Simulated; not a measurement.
# Cl2F2Mn2, PBE0: a self-consistent calculation at fixed positions

Program: an electronic-structure code (development build), plane waves with its own PAW datasets. The cell is a known structure type with other elements put in, at an estimated volume. It was generated, and needn't be a real material.

## Input

Lengths are in Å, energies in eV and positions fractional. Keys for the starting density, mixing and convergence are left out.

```yaml
crystal:
  lattice:
    - [3.90534471, 0.0, 0.0]
    - [0.0, 3.90534471, 0.0]
    - [0.0, 0.0, 6.41014981]
  atoms:
    - { symbol: Cl, position: [0.25, 0.25, 0.6491], spin: 0.0 }
    - { symbol: Cl, position: [0.75, 0.75, 0.3509], spin: 0.0 }
    - { symbol: F, position: [0.75, 0.25, 0.0], spin: 0.0 }
    - { symbol: F, position: [0.25, 0.75, 0.0], spin: 0.0 }
    - { symbol: Mn, position: [0.25, 0.25, 0.20445], spin: 4.5 }
    - { symbol: Mn, position: [0.75, 0.75, 0.79555], spin: -4.5 }
kpoints:
  mp_grid: { grid: [2, 2, 1], shift: [0, 0, 0] }
magnetization:
  spin_polarized: true
scf:
  occupations: { method: fermi_dirac }
hamiltonian:
  pseudopotentials: { kind: paw }
  xc: pbe0
basis:
  ecutwfc: 420
```

## Result

The hybrid ran on the mesh above. Its free energy and density were then corrected to a 5×5×3 mesh, by adding the change that a PBE run showed between the two meshes.

- Free energy: -11580.0291 eV per cell, -1930.0049 eV per atom (its zero depends on the PAW datasets)
- Valence electrons: 58
- k-points at the start of the run: 3
- Spin: collinear
- Total spin moment of the cell: about 0.0 μB

Electrons near each atom are the smooth valence density's integral over a sphere (radii in Å: Cl 1.28, F 0.96, Mn 1.40). The spheres may overlap, only waves up to 11 Å⁻¹ are summed, and the values aren't ionic charges. The spin moments are the program's own, from other spheres that don't overlap.

| Atom | Electrons | Spin moment, μB |
|---|---|---|
| Cl 1 | 6.24 | -0.04 |
| Cl 2 | 6.24 | 0.04 |
| F 3 | 6.74 | 0.00 |
| F 4 | 6.74 | 0.00 |
| Mn 5 | 13.46 | 4.48 |
| Mn 6 | 13.46 | -4.48 |

Long-wave Fourier components of the smooth valence density, as its integral over the cell times exp(-iG·r), in electrons:

| h k l | d, Å | Re | Im |
|---|---|---|---|
| 0 0 1 | 6.410 | 13.8 | 0.00 |
| 0 1 1 | 3.335 | -14.2 | 0.00 |
| 0 1 -1 | 3.335 | 14.2 | 0.00 |
| 1 0 1 | 3.335 | -14.2 | 0.00 |
| 1 0 -1 | 3.335 | 14.2 | 0.00 |
| 0 0 2 | 3.205 | -8.69 | 0.00 |
| 1 1 0 | 2.761 | -15.2 | 0.00 |
| 1 -1 0 | 2.761 | 15.2 | 0.00 |
| 1 1 1 | 2.536 | 7.88 | 0.00 |
| 1 1 -1 | 2.536 | 7.88 | 0.00 |
| 1 -1 1 | 2.536 | -7.88 | 0.00 |
| 1 -1 -1 | 2.536 | -7.88 | 0.00 |
| 0 1 2 | 2.478 | -14.7 | 0.00 |
| 0 1 -2 | 2.478 | 14.7 | 0.00 |

This state isn't known to be the ground state.
